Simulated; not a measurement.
# Cr2Au2S4Cs2, PBE: a self-consistent calculation at fixed positions

Program: an electronic-structure code (development build), plane waves with its own PAW datasets. The cell is a known structure type with other elements put in, at an estimated volume. It was generated, and needn't be a real material.

## Input

Lengths are in Å, energies in eV and positions fractional. Keys for the starting density, mixing and convergence are left out.

```yaml
crystal:
  lattice:
    - [6.442238, 0.0, 0.0]
    - [3.221119, -6.87692, 0.0]
    - [0.0, 0.0, -5.907546]
  atoms:
    - { symbol: Cr, position: [0.75, 0.0, 0.5] }
    - { symbol: Cr, position: [0.25, 0.0, 0.5] }
    - { symbol: Au, position: [0.5, 0.0, 0.0] }
    - { symbol: Au, position: [0.0, 0.0, 0.0] }
    - { symbol: S, position: [0.6087, 0.7826, 0.7119] }
    - { symbol: S, position: [0.8913, 0.2174, 0.7119] }
    - { symbol: S, position: [0.3913, 0.2174, 0.2881] }
    - { symbol: S, position: [0.1087, 0.7826, 0.2881] }
    - { symbol: Cs, position: [0.25, 0.5, 0.7719] }
    - { symbol: Cs, position: [0.75, 0.5, 0.2281] }
kpoints:
  mp_grid: { grid: [3, 3, 3], shift: [0.0, 0.0, 0.5] }
magnetization:
  spin_polarized: false
scf:
  occupations: { method: fermi_dirac }
  lower_state_search: "off"
hamiltonian:
  pseudopotentials: { kind: paw }
  xc: pbe
basis:
  ecutwfc: 420
```

## Result

- Free energy: -48007.1195 eV per cell, -4800.7120 eV per atom (its zero depends on the PAW datasets)
- Energy extrapolated to zero smearing: -48006.9092 eV per cell
- Valence electrons: 108
- k-points at the start of the run: 8
- Spin: not polarised

Electrons near each atom are the smooth valence density's integral over a sphere (radii in Å: Cr 1.40, Au 1.40, S 1.32, Cs 1.40). The spheres may overlap, only waves up to 11 Å⁻¹ are summed, and the values aren't ionic charges.

| Atom | Electrons |
|---|---|
| Cr 1 | 12.98 |
| Cr 2 | 12.98 |
| Au 3 | 17.99 |
| Au 4 | 17.99 |
| S 5 | 5.41 |
| S 6 | 5.41 |
| S 7 | 5.41 |
| S 8 | 5.41 |
| Cs 9 | 6.70 |
| Cs 10 | 6.70 |

Long-wave Fourier components of the smooth valence density, as its integral over the cell times exp(-iG·r), in electrons:

| h k l | d, Å | Re | Im |
|---|---|---|---|
| 0 1 0 | 6.877 | 50.1 | 0.00 |
| 0 0 1 | 5.907 | 5.56 | 0.00 |
| 0 1 1 | 4.481 | 5.19 | 0.00 |
| 0 1 -1 | 4.481 | 5.19 | 0.00 |
| 1 0 1 | 4.151 | -0.03 | 0.00 |
| 1 0 -1 | 4.151 | 0.03 | 0.00 |
| 1 1 1 | 4.151 | 0.03 | 0.00 |
| 1 1 -1 | 4.151 | -0.03 | 0.00 |
| 0 2 0 | 3.438 | 41.9 | 0.00 |
| 2 1 0 | 3.221 | 23.7 | 0.00 |
| 1 2 1 | 3.157 | 16.2 | 0.00 |
| 1 2 -1 | 3.157 | -16.2 | 0.00 |
| 1 -1 1 | 3.157 | -16.2 | 0.00 |
| 1 -1 -1 | 3.157 | 16.2 | 0.00 |

This state isn't known to be the ground state.
